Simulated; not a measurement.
# Fe8Ba2S6, a composed functional: a self-consistent calculation at fixed positions

Program: an electronic-structure code (development build), plane waves with its own PAW datasets. The cell is a known structure type with other elements put in, at an estimated volume. It was generated, and needn't be a real material.

## Input

Lengths are in Å, energies in eV and positions fractional. Keys for the starting density, mixing and convergence are left out.

```yaml
crystal:
  lattice:
    - [4.056072, 0.0, 0.0]
    - [2.028036, -6.927874, 0.0]
    - [0.0, 0.0, -10.36735]
  atoms:
    - { symbol: Fe, position: [0.1076, 0.7848, 0.4691] }
    - { symbol: Fe, position: [0.8924, 0.2152, 0.9691] }
    - { symbol: Fe, position: [0.8924, 0.2152, 0.5309] }
    - { symbol: Fe, position: [0.1076, 0.7848, 0.0309] }
    - { symbol: Ba, position: [0.2456, 0.5088, 0.75] }
    - { symbol: Ba, position: [0.7544, 0.4912, 0.25] }
    - { symbol: S, position: [0.0684, 0.8632, 0.25] }
    - { symbol: S, position: [0.9316, 0.1368, 0.75] }
    - { symbol: S, position: [0.6492, 0.7016, 0.5536] }
    - { symbol: S, position: [0.3508, 0.2984, 0.0536] }
    - { symbol: S, position: [0.3508, 0.2984, 0.4464] }
    - { symbol: S, position: [0.6492, 0.7016, 0.9464] }
    - { symbol: Fe, position: [0.4977, 0.0046, 0.6268] }
    - { symbol: Fe, position: [0.5023, 0.9954, 0.1268] }
    - { symbol: Fe, position: [0.5023, 0.9954, 0.3732] }
    - { symbol: Fe, position: [0.4977, 0.0046, 0.8732] }
kpoints:
  mp_grid: { grid: [5, 3, 2], shift: [0.5, 0.5, 0.5] }
magnetization:
  spin_polarized: false
scf:
  occupations: { method: fermi_dirac }
  lower_state_search: "off"
hamiltonian:
  pseudopotentials: { kind: paw }
  xc: { exchange: r2scan, correlation: pbesol }
basis:
  ecutwfc: 500
```

## Result

- Free energy: -53319.1195 eV per cell, -3332.4450 eV per atom (its zero depends on the PAW datasets)
- Energy extrapolated to zero smearing: -53318.7004 eV per cell
- Valence electrons: 184
- k-points at the start of the run: 8
- Spin: not polarised

Electrons near each atom are the smooth valence density's integral over a sphere (radii in Å: Fe 1.40, Ba 1.40, S 1.32). The spheres may overlap, only waves up to 11 Å⁻¹ are summed, and the values aren't ionic charges.

| Atom | Electrons |
|---|---|
| Fe 1 | 15.72 |
| Fe 2 | 15.72 |
| Fe 3 | 15.72 |
| Fe 4 | 15.72 |
| Ba 5 | 7.39 |
| Ba 6 | 7.39 |
| S 7 | 5.47 |
| S 8 | 5.47 |
| S 9 | 5.56 |
| S 10 | 5.56 |
| S 11 | 5.56 |
| S 12 | 5.56 |
| Fe 13 | 15.64 |
| Fe 14 | 15.64 |
| Fe 15 | 15.64 |
| Fe 16 | 15.64 |

Long-wave Fourier components of the smooth valence density, as its integral over the cell times exp(-iG·r), in electrons:

| h k l | d, Å | Re | Im |
|---|---|---|---|
| 0 1 0 | 6.928 | 57.3 | 0.00 |
| 0 1 1 | 5.760 | 12.4 | 0.00 |
| 0 1 -1 | 5.760 | -12.4 | 0.00 |
| 0 0 2 | 5.184 | 43.2 | 0.00 |
| 0 1 2 | 4.151 | 11.5 | 0.00 |
| 0 1 -2 | 4.151 | 11.5 | 0.00 |
| 1 0 0 | 3.893 | -13.2 | 0.00 |
| 1 1 0 | 3.893 | -13.2 | 0.00 |
| 1 0 1 | 3.644 | -3.04 | 0.00 |
| 1 0 -1 | 3.644 | 3.04 | 0.00 |
| 1 1 1 | 3.644 | 3.04 | 0.00 |
| 1 1 -1 | 3.644 | -3.04 | 0.00 |
| 0 2 0 | 3.464 | 1.64 | 0.00 |
| 0 2 1 | 3.285 | 14.8 | 0.00 |

This state isn't known to be the ground state.
